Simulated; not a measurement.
# N8Be4Si4, r2SCAN: a self-consistent calculation at fixed positions

Program: an electronic-structure code (development build), plane waves with its own PAW datasets. The cell matches entry 1535904 of the Crystallography Open Database, at 1.032 times its volume per atom.

## Input

Lengths are in Å, energies in eV and positions fractional. Keys for the starting density, mixing and convergence are left out.

```yaml
crystal:
  lattice:
    - [5.02877, 0.0, 0.0]
    - [0.0, 5.806779, 0.0]
    - [0.0, 0.0, 4.722618]
  atoms:
    - { symbol: "N", position: [0.083, 0.125, 0.376] }
    - { symbol: "N", position: [0.917, 0.875, 0.876] }
    - { symbol: "N", position: [0.417, 0.625, 0.876] }
    - { symbol: "N", position: [0.583, 0.375, 0.376] }
    - { symbol: Be, position: [0.083, 0.625, 0.0] }
    - { symbol: Be, position: [0.917, 0.375, 0.5] }
    - { symbol: Be, position: [0.417, 0.125, 0.5] }
    - { symbol: Be, position: [0.583, 0.875, 0.0] }
    - { symbol: "N", position: [0.083, 0.625, 0.376] }
    - { symbol: "N", position: [0.917, 0.375, 0.876] }
    - { symbol: "N", position: [0.417, 0.125, 0.876] }
    - { symbol: "N", position: [0.583, 0.875, 0.376] }
    - { symbol: Si, position: [0.083, 0.125, 0.0] }
    - { symbol: Si, position: [0.917, 0.875, 0.5] }
    - { symbol: Si, position: [0.417, 0.625, 0.5] }
    - { symbol: Si, position: [0.583, 0.375, 0.0] }
kpoints:
  mp_grid: { grid: [4, 3, 4], shift: [0.0, 0.5, 0.0] }
magnetization:
  spin_polarized: false
scf:
  occupations: { method: fermi_dirac }
  lower_state_search: "off"
hamiltonian:
  pseudopotentials: { kind: paw }
  xc: r2scan
basis:
  ecutwfc: 500
```

## Result

- Free energy: -6030.2485 eV per cell, -376.8905 eV per atom (its zero depends on the PAW datasets)
- Energy extrapolated to zero smearing: -6030.2485 eV per cell
- Valence electrons: 64
- k-points at the start of the run: 18
- Spin: not polarised

Electrons near each atom are the smooth valence density's integral over a sphere (radii in Å: N 1.02, Be 1.31, Si 1.40). The spheres may overlap, only waves up to 11 Å⁻¹ are summed, and the values aren't ionic charges.

| Atom | Electrons |
|---|---|
| N 1 | 5.28 |
| N 2 | 5.28 |
| N 3 | 5.28 |
| N 4 | 5.28 |
| Be 5 | 3.23 |
| Be 6 | 3.23 |
| Be 7 | 3.23 |
| Be 8 | 3.23 |
| N 9 | 5.28 |
| N 10 | 5.28 |
| N 11 | 5.28 |
| N 12 | 5.28 |
| Si 13 | 5.35 |
| Si 14 | 5.35 |
| Si 15 | 5.35 |
| Si 16 | 5.35 |

Long-wave Fourier components of the smooth valence density, as its integral over the cell times exp(-iG·r), in electrons:

| h k l | d, Å | Re | Im |
|---|---|---|---|
| 1 1 0 | 3.801 | 1.80 | 0.00 |
| 1 -1 0 | 3.801 | 1.80 | 0.00 |
| 0 1 1 | 3.664 | 0.01 | -1.96 |
| 0 1 -1 | 3.664 | -0.01 | -1.96 |
| 1 1 1 | 2.961 | -0.05 | -0.56 |
| 1 1 -1 | 2.961 | 0.05 | -0.56 |
| 1 -1 1 | 2.961 | -0.05 | -0.56 |
| 1 -1 -1 | 2.961 | 0.05 | -0.56 |
| 1 2 0 | 2.514 | -13.8 | 0.00 |
| 1 -2 0 | 2.514 | 13.8 | 0.00 |
| 2 0 0 | 2.514 | 14.0 | 0.00 |
| 0 0 2 | 2.361 | 2.78 | 22.6 |
| 2 1 0 | 2.307 | -0.10 | 0.00 |
| 2 -1 0 | 2.307 | 0.10 | 0.00 |

This state isn't known to be the ground state.
